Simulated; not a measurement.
# O4Zr2, r2SCAN: a self-consistent calculation at fixed positions

Program: an electronic-structure code (development build), plane waves with its own PAW datasets. The cell is strained, with displaced atoms. It was generated, and needn't be a real material.

## Input

Lengths are in Å, energies in eV and positions fractional. Keys for the starting density, mixing and convergence are left out.

```yaml
crystal:
  lattice:
    - [3.6011941, -0.01610015, -0.01071815]
    - [-0.01610015, 3.63158254, -0.01422573]
    - [-0.0154636, -0.02052416, 5.18715529]
  atoms:
    - { symbol: O, position: [0.00085928, 0.50054834, 0.04198098] }
    - { symbol: O, position: [0.00250245, 0.49474859, 0.54797717] }
    - { symbol: O, position: [0.50149103, 0.01322204, 0.45004296] }
    - { symbol: O, position: [0.49900348, 0.99777975, 0.95428103] }
    - { symbol: Zr, position: [0.00201396, 0.99838814, 0.00586091] }
    - { symbol: Zr, position: [0.49810144, 0.49884437, 0.4996632] }
kpoints:
  mp_grid: { grid: [5, 5, 4], shift: [0.0, 0.5, 0.5] }
magnetization:
  spin_polarized: false
scf:
  occupations: { method: gaussian, width: 0.0117 }
  lower_state_search: "off"
hamiltonian:
  pseudopotentials: { kind: paw }
  xc: r2scan
basis:
  ecutwfc: 500
```

## Result

- Free energy: -10666.9654 eV per cell, -1777.8276 eV per atom (its zero depends on the PAW datasets)
- Energy extrapolated to zero smearing: -10666.9654 eV per cell
- Valence electrons: 48
- k-points at the start of the run: 50
- Spin: not polarised

Electrons near each atom are the smooth valence density's integral over a sphere (radii in Å: O 0.95, Zr 1.40). The spheres may overlap, only waves up to 11 Å⁻¹ are summed, and the values aren't ionic charges.

| Atom | Electrons |
|---|---|
| O 1 | 6.03 |
| O 2 | 6.04 |
| O 3 | 6.02 |
| O 4 | 6.04 |
| Zr 5 | 11.80 |
| Zr 6 | 11.80 |

Long-wave Fourier components of the smooth valence density, as its integral over the cell times exp(-iG·r), in electrons:

| h k l | d, Å | Re | Im |
|---|---|---|---|
| 0 0 1 | 5.187 | 0.11 | -0.29 |
| 0 1 0 | 3.631 | -0.02 | -0.48 |
| 1 0 0 | 3.601 | 0.00 | -0.27 |
| 0 1 -1 | 2.986 | 11.8 | 1.17 |
| 1 0 -1 | 2.966 | 11.6 | -0.10 |
| 0 1 1 | 2.964 | 11.6 | 0.21 |
| 1 0 1 | 2.950 | 11.6 | 0.05 |
| 0 0 2 | 2.594 | 24.2 | -0.11 |
| 1 -1 0 | 2.568 | -6.78 | -0.15 |
| 1 1 0 | 2.546 | -6.76 | 0.34 |
| 1 -1 1 | 2.303 | -0.24 | -0.20 |
| 1 -1 -1 | 2.300 | 0.06 | 0.21 |
| 1 1 -1 | 2.294 | -0.24 | -0.19 |
| 1 1 1 | 2.276 | 0.07 | -0.60 |

This state isn't known to be the ground state.
